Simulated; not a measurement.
# O6TbNa2H6, r2SCAN: a self-consistent calculation at fixed positions

Program: an electronic-structure code (development build), plane waves with its own PAW datasets. The cell is a known structure type with other elements put in, at an estimated volume. It was generated, and needn't be a real material.

## Input

Lengths are in Å, energies in eV and positions fractional. Keys for the starting density, mixing and convergence are left out.

```yaml
crystal:
  lattice:
    - [3.036109, 1.752899, 4.791193]
    - [-3.036109, 1.752899, 4.791193]
    - [0.0, -3.505797, 4.791193]
  atoms:
    - { symbol: O, position: [0.587, 0.866, 0.29] }
    - { symbol: O, position: [0.29, 0.587, 0.866] }
    - { symbol: O, position: [0.866, 0.29, 0.587] }
    - { symbol: O, position: [0.413, 0.134, 0.71] }
    - { symbol: O, position: [0.71, 0.413, 0.134] }
    - { symbol: O, position: [0.134, 0.71, 0.413] }
    - { symbol: Tb, position: [0.5, 0.5, 0.5] }
    - { symbol: Na, position: [0.8323, 0.8324, 0.8323] }
    - { symbol: Na, position: [0.1677, 0.1676, 0.1677] }
    - { symbol: H, position: [0.64, 0.94, 0.37] }
    - { symbol: H, position: [0.37, 0.64, 0.94] }
    - { symbol: H, position: [0.94, 0.37, 0.64] }
    - { symbol: H, position: [0.36, 0.06, 0.63] }
    - { symbol: H, position: [0.63, 0.36, 0.06] }
    - { symbol: H, position: [0.06, 0.63, 0.36] }
kpoints:
  mp_grid: { grid: [4, 4, 4], shift: [0.5, 0.5, 0.5] }
magnetization:
  spin_polarized: false
scf:
  occupations: { method: fermi_dirac }
  lower_state_search: standard
hamiltonian:
  pseudopotentials: { kind: paw }
  xc: r2scan
basis:
  ecutwfc: 500
```

## Result

- Free energy: -16442.6646 eV per cell, -1096.1776 eV per atom (its zero depends on the PAW datasets)
- Energy extrapolated to zero smearing: -16442.5948 eV per cell
- Valence electrons: 79
- k-points at the start of the run: 32
- Spin: not polarised

Electrons near each atom are the smooth valence density's integral over a sphere (radii in Å: O 0.95, Tb 1.40, Na 1.40, H 0.66). The spheres may overlap, only waves up to 11 Å⁻¹ are summed, and the values aren't ionic charges.

| Atom | Electrons |
|---|---|
| O 1 | 5.85 |
| O 2 | 5.85 |
| O 3 | 5.85 |
| O 4 | 5.85 |
| O 5 | 5.85 |
| O 6 | 5.85 |
| Tb 7 | 17.39 |
| Na 8 | 8.31 |
| Na 9 | 8.31 |
| H 10 | 0.98 |
| H 11 | 0.98 |
| H 12 | 0.98 |
| H 13 | 0.98 |
| H 14 | 0.98 |
| H 15 | 0.98 |

Long-wave Fourier components of the smooth valence density, as its integral over the cell times exp(-iG·r), in electrons:

| h k l | d, Å | Re | Im |
|---|---|---|---|
| 0 0 1 | 4.939 | -12.8 | 0.00 |
| 0 1 0 | 4.939 | -12.8 | 0.00 |
| 1 0 0 | 4.939 | -12.8 | 0.00 |
| 1 1 1 | 4.791 | -27.9 | 0.00 |
| 1 1 0 | 4.244 | 9.64 | 0.00 |
| 0 1 1 | 4.244 | 9.64 | 0.00 |
| 1 0 1 | 4.244 | 9.63 | 0.00 |
| 0 1 -1 | 3.036 | 11.2 | 0.00 |
| 1 0 -1 | 3.036 | 11.2 | 0.00 |
| 1 -1 0 | 3.036 | 11.2 | 0.00 |
| 1 2 1 | 2.967 | 2.00 | 0.00 |
| 2 1 1 | 2.967 | 2.01 | 0.00 |
| 1 1 2 | 2.967 | 2.01 | 0.00 |
| 1 1 -1 | 2.586 | 1.61 | 0.00 |

This state isn't known to be the ground state.
